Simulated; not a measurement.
# Pt2F8, a composed functional: a self-consistent calculation at fixed positions

Program: an electronic-structure code (development build), plane waves with its own PAW datasets. The cell is disordered. It was generated, and needn't be a real material.

## Input

Lengths are in Å, energies in eV and positions fractional. Keys for the starting density, mixing and convergence are left out.

```yaml
crystal:
  lattice:
    - [5.308926, -0.106904, 0.856538]
    - [0.175602, 5.216634, 0.365133]
    - [-0.473745, -0.100831, 5.137451]
  atoms:
    - { symbol: Pt, position: [0.583353, 0.793971, 0.507466] }
    - { symbol: Pt, position: [0.908127, 0.348835, 0.161309] }
    - { symbol: F, position: [0.468169, 0.283202, 0.86982] }
    - { symbol: F, position: [0.07887, 0.945289, 0.875386] }
    - { symbol: F, position: [0.692058, 0.924425, 0.992786] }
    - { symbol: F, position: [0.021091, 0.604751, 0.694095] }
    - { symbol: F, position: [0.08989, 0.798878, 0.315377] }
    - { symbol: F, position: [0.366832, 0.711051, 0.011078] }
    - { symbol: F, position: [0.203171, 0.150519, 0.53625] }
    - { symbol: F, position: [0.401163, 0.389732, 0.263673] }
kpoints:
  mp_grid: { grid: [4, 4, 4], shift: [0.0, 0.0, 0.0] }
magnetization:
  spin_polarized: false
scf:
  occupations: { method: cold, width: 0.0676 }
  lower_state_search: "off"
hamiltonian:
  pseudopotentials: { kind: paw }
  xc: { exchange: r2scan, correlation: pbesol }
basis:
  ecutwfc: 500
```

## Result

- Free energy: -31558.8296 eV per cell, -3155.8830 eV per atom (its zero depends on the PAW datasets)
- Energy extrapolated to zero smearing: -31558.8278 eV per cell
- Valence electrons: 92
- k-points at the start of the run: 36
- Spin: not polarised

Electrons near each atom are the smooth valence density's integral over a sphere (radii in Å: Pt 1.40, F 0.96). The spheres may overlap, only waves up to 11 Å⁻¹ are summed, and the values aren't ionic charges.

| Atom | Electrons |
|---|---|
| Pt 1 | 16.04 |
| Pt 2 | 16.04 |
| F 3 | 6.46 |
| F 4 | 6.40 |
| F 5 | 6.47 |
| F 6 | 6.47 |
| F 7 | 6.48 |
| F 8 | 6.43 |
| F 9 | 6.43 |
| F 10 | 6.45 |

Long-wave Fourier components of the smooth valence density, as the integral over the cell of the density times exp(-iG·r), in electrons:

| h k l | d, Å | Re | Im |
|---|---|---|---|
| 1 0 0 | 5.365 | 0.78 | -1.88 |
| 0 1 0 | 5.225 | -0.05 | 7.95 |
| 0 0 1 | 5.143 | 3.32 | -7.40 |
| 1 0 1 | 3.844 | 8.53 | -0.81 |
| 1 1 0 | 3.784 | -4.71 | -6.04 |
| 0 1 1 | 3.752 | -9.35 | -1.32 |
| 1 -1 0 | 3.704 | -0.06 | 6.52 |
| 1 0 -1 | 3.594 | 1.13 | 6.65 |
| 0 1 -1 | 3.585 | 4.48 | -18.5 |
| 1 1 1 | 3.172 | 8.00 | 0.87 |
| 1 -1 1 | 3.026 | -2.55 | 5.60 |
| 1 -1 -1 | 2.986 | -16.5 | -5.66 |
| 1 1 -1 | 2.937 | 21.0 | 13.0 |
| 2 0 0 | 2.682 | 16.3 | -4.09 |

This state isn't known to be the ground state.
